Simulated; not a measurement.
# BaSnAg2Se4, PBE with spin-orbit coupling: a self-consistent calculation at fixed positions

Program: an electronic-structure code (development build), plane waves with its own PAW datasets. The cell is disordered. It was generated, and needn't be a real material.

## Input

Lengths are in Å, energies in eV and positions fractional. Keys for the starting density, mixing and convergence are left out.

```yaml
crystal:
  lattice:
    - [7.116989, -0.467521, 0.759848]
    - [-0.534042, 5.288965, 0.985195]
    - [-0.80018, 0.565322, 6.497396]
  atoms:
    - { symbol: Ba, position: [0.588884, 0.187309, 0.382087] }
    - { symbol: Sn, position: [0.905377, 0.780231, 0.214846] }
    - { symbol: Ag, position: [0.959815, 0.19368, 0.776712] }
    - { symbol: Ag, position: [0.107047, 0.295638, 0.281598] }
    - { symbol: Se, position: [0.193173, 0.764685, 0.904725] }
    - { symbol: Se, position: [0.57808, 0.928497, 0.954483] }
    - { symbol: Se, position: [0.823318, 0.700119, 0.669706] }
    - { symbol: Se, position: [0.326646, 0.524594, 0.618244] }
kpoints:
  mp_grid: { grid: [3, 4, 3], shift: [0.5, 0.5, 0.5] }
magnetization:
  noncollinear: true
  spin_orbit: true
scf:
  occupations: { method: fermi_dirac }
hamiltonian:
  pseudopotentials: { kind: paw_fr }
  xc: pbe
basis:
  ecutwfc: 420
```

## Result

- Free energy: -49044.8091 eV per cell, -6130.6011 eV per atom (its zero depends on the PAW datasets)
- Energy extrapolated to zero smearing: -49044.7060 eV per cell
- Valence electrons: 126
- k-points at the start of the run: 18
- Spin: spinor wavefunctions, with every site's spin moment under 0.01 μB

Electrons near each atom are the smooth valence density's integral over a sphere (radii in Å: Ba 1.40, Sn 1.40, Ag 1.40, Se 1.40). The spheres may overlap, only waves up to 11 Å⁻¹ are summed, and the values aren't ionic charges.

| Atom | Electrons |
|---|---|
| Ba 1 | 7.30 |
| Sn 2 | 12.09 |
| Ag 3 | 17.84 |
| Ag 4 | 17.86 |
| Se 5 | 14.70 |
| Se 6 | 14.80 |
| Se 7 | 14.78 |
| Se 8 | 14.76 |

Long-wave Fourier components of the smooth valence density, as its integral over the cell times exp(-iG·r), in electrons:

| h k l | d, Å | Re | Im |
|---|---|---|---|
| 1 0 0 | 7.098 | 26.1 | -2.17 |
| 0 0 1 | 6.314 | 4.79 | 18.2 |
| 0 1 0 | 5.143 | 1.40 | 9.11 |
| 1 0 1 | 4.762 | -2.68 | -1.83 |
| 1 0 -1 | 4.675 | 2.69 | 2.43 |
| 0 1 1 | 4.669 | 9.70 | 13.5 |
| 1 -1 0 | 4.478 | 4.28 | 27.5 |
| 1 -1 -1 | 4.125 | -10.1 | 6.95 |
| 1 1 0 | 3.909 | -12.1 | 9.05 |
| 1 1 1 | 3.709 | 5.65 | 13.4 |
| 2 0 0 | 3.549 | 4.39 | -0.78 |
| 0 1 -1 | 3.538 | 35.8 | 14.9 |
| 1 -1 1 | 3.312 | -27.4 | -4.56 |
| 0 0 2 | 3.157 | -23.2 | 5.21 |

This state isn't known to be the ground state.
